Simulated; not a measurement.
# Ba6Cd4As8Hg, r2SCAN: a self-consistent calculation at fixed positions

Program: an electronic-structure code (development build), plane waves with its own PAW datasets. The cell is a crystal's, with a point defect. It was generated, and needn't be a real material.

## Input

Lengths are in Å, energies in eV and positions fractional. Keys for the starting density, mixing and convergence are left out.

```yaml
crystal:
  lattice:
    - [0.044199, 9.589874, 0.001272]
    - [8.580503, -2.356486, -0.352208]
    - [3.066477, 0.012367, -7.209038]
  atoms:
    - { symbol: Ba, position: [0.063576, 0.294841, 0.429524] }
    - { symbol: Ba, position: [0.589818, 0.29107, 0.450373] }
    - { symbol: Ba, position: [0.444643, 0.738987, 0.575115] }
    - { symbol: Ba, position: [0.918381, 0.681715, 0.604392] }
    - { symbol: Ba, position: [0.003477, 0.998747, 0.999489] }
    - { symbol: Ba, position: [0.470179, 0.998277, 0.988103] }
    - { symbol: Cd, position: [0.173098, 0.62792, 0.963274] }
    - { symbol: Cd, position: [0.669846, 0.644449, 0.963605] }
    - { symbol: Cd, position: [0.342747, 0.337798, 0.032252] }
    - { symbol: Cd, position: [0.833674, 0.351683, 0.011878] }
    - { symbol: As, position: [0.097174, 0.390587, 0.825393] }
    - { symbol: As, position: [0.588537, 0.423017, 0.783495] }
    - { symbol: As, position: [0.390511, 0.555711, 0.178594] }
    - { symbol: As, position: [0.913394, 0.609151, 0.175447] }
    - { symbol: As, position: [0.236188, 0.993054, 0.673912] }
    - { symbol: As, position: [0.723105, 0.984185, 0.680385] }
    - { symbol: As, position: [0.267785, 0.014442, 0.325408] }
    - { symbol: As, position: [0.746277, 0.027719, 0.332777] }
    - { symbol: Hg, position: [0.845804, 0.244519, 0.766781] }
kpoints:
  mp_grid: { grid: [2, 3, 3], shift: [0.5, 0.5, 0.5] }
magnetization:
  spin_polarized: false
scf:
  occupations: { method: fermi_dirac }
  lower_state_search: "off"
hamiltonian:
  pseudopotentials: { kind: paw }
  xc: r2scan
basis:
  ecutwfc: 500
```

## Result

- Free energy: -121618.7074 eV per cell, -6400.9846 eV per atom (its zero depends on the PAW datasets)
- Energy extrapolated to zero smearing: -121618.6314 eV per cell
- Valence electrons: 280
- k-points at the start of the run: 9
- Spin: not polarised

Electrons near each atom are the smooth valence density's integral over a sphere (radii in Å: Ba 1.40, Cd 1.40, As 1.40, Hg 1.40). The spheres may overlap, only waves up to 11 Å⁻¹ are summed, and the values aren't ionic charges.

| Atom | Electrons |
|---|---|
| Ba 1 | 7.35 |
| Ba 2 | 7.36 |
| Ba 3 | 7.36 |
| Ba 4 | 7.35 |
| Ba 5 | 7.42 |
| Ba 6 | 7.35 |
| Cd 7 | 18.72 |
| Cd 8 | 18.68 |
| Cd 9 | 18.78 |
| Cd 10 | 18.82 |
| As 11 | 14.20 |
| As 12 | 14.08 |
| As 13 | 14.08 |
| As 14 | 14.01 |
| As 15 | 13.96 |
| As 16 | 14.09 |
| As 17 | 13.97 |
| As 18 | 13.99 |
| Hg 19 | 18.90 |

Long-wave Fourier components of the smooth valence density, as its integral over the cell times exp(-iG·r), in electrons:

| h k l | d, Å | Re | Im |
|---|---|---|---|
| 1 0 0 | 9.186 | 7.28 | 14.3 |
| 0 1 0 | 7.768 | -28.1 | -24.7 |
| 0 0 1 | 7.077 | 58.0 | 26.1 |
| 1 -1 0 | 7.006 | -14.5 | 8.73 |
| 0 1 1 | 6.911 | -49.0 | -3.59 |
| 1 0 1 | 5.983 | -13.3 | 4.96 |
| 1 -1 -1 | 5.912 | 14.4 | 15.1 |
| 1 0 -1 | 5.293 | 23.8 | -11.9 |
| 1 1 0 | 5.236 | 7.60 | -8.97 |
| 1 1 1 | 5.201 | 16.0 | 15.7 |
| 2 0 0 | 4.593 | -43.6 | 14.5 |
| 2 -1 0 | 4.570 | -54.6 | -7.06 |
| 1 -1 1 | 4.383 | -6.58 | -10.2 |
| 0 1 -1 | 4.380 | -76.4 | -0.17 |

This state isn't known to be the ground state.
